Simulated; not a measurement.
# K2AlF5, HSE06: a self-consistent calculation at fixed positions

Program: an electronic-structure code (development build), plane waves with its own PAW datasets. The cell is strained, with displaced atoms. It was generated, and needn't be a real material.

## Input

Lengths are in Å, energies in eV and positions fractional. Keys for the starting density, mixing and convergence are left out.

```yaml
crystal:
  lattice:
    - [6.372182, -0.048025, -0.043005]
    - [-0.048025, 6.037486, -0.10185]
    - [-0.026668, -0.063159, 3.734871]
  atoms:
    - { symbol: K, position: [0.000309, 0.501393, 0.499054] }
    - { symbol: K, position: [0.497697, 0.993414, 0.49258] }
    - { symbol: Al, position: [0.001123, 0.997761, 0.002132] }
    - { symbol: F, position: [0.004409, 0.999739, 0.500235] }
    - { symbol: F, position: [0.223239, 0.227116, 0.999485] }
    - { symbol: F, position: [0.776027, 0.228335, 0.000917] }
    - { symbol: F, position: [0.786202, 0.783794, 0.99024] }
    - { symbol: F, position: [0.217331, 0.774825, 0.99741] }
kpoints:
  mp_grid: { grid: [2, 2, 4], shift: [0, 0, 0] }
magnetization:
  spin_polarized: false
scf:
  occupations: { method: fermi_dirac }
hamiltonian:
  pseudopotentials: { kind: paw }
  xc: hse06
basis:
  ecutwfc: 420
```

## Result

The hybrid ran on the mesh above. Its free energy and density were then corrected to a 3×3×5 mesh, by adding the change that a PBE run showed between the two meshes.

- Free energy: -7667.6645 eV per cell, -958.4581 eV per atom (its zero depends on the PAW datasets)
- Valence electrons: 56
- k-points at the start of the run: 12
- Spin: not polarised

Electrons near each atom are the smooth valence density's integral over a sphere (radii in Å: K 1.40, Al 1.40, F 0.96). The spheres may overlap, only waves up to 11 Å⁻¹ are summed, and the values aren't ionic charges.

| Atom | Electrons |
|---|---|
| K 1 | 7.81 |
| K 2 | 7.80 |
| Al 3 | 3.26 |
| F 4 | 6.82 |
| F 5 | 6.73 |
| F 6 | 6.73 |
| F 7 | 6.76 |
| F 8 | 6.75 |

Long-wave Fourier components of the smooth valence density, as the integral over the cell of the density times exp(-iG·r), in electrons:

| h k l | d, Å | Re | Im |
|---|---|---|---|
| 1 0 0 | 6.371 | 13.6 | -0.35 |
| 0 1 0 | 6.034 | 12.7 | 0.27 |
| 1 -1 0 | 4.416 | -5.05 | -0.40 |
| 1 1 0 | 4.347 | -4.76 | 0.46 |
| 0 0 1 | 3.733 | 7.31 | 0.14 |
| 1 0 -1 | 3.241 | -0.69 | -0.10 |
| 0 1 -1 | 3.224 | -1.10 | -0.24 |
| 1 0 1 | 3.201 | -1.12 | 0.53 |
| 2 0 0 | 3.186 | -4.53 | 0.00 |
| 0 1 1 | 3.127 | -2.01 | -0.49 |
| 0 2 0 | 3.017 | -5.08 | 1.31 |
| 1 1 -1 | 2.881 | 5.59 | 1.13 |
| 1 -1 1 | 2.872 | 5.26 | 0.34 |
| 2 -1 0 | 2.836 | 2.58 | -0.74 |

This state isn't known to be the ground state.
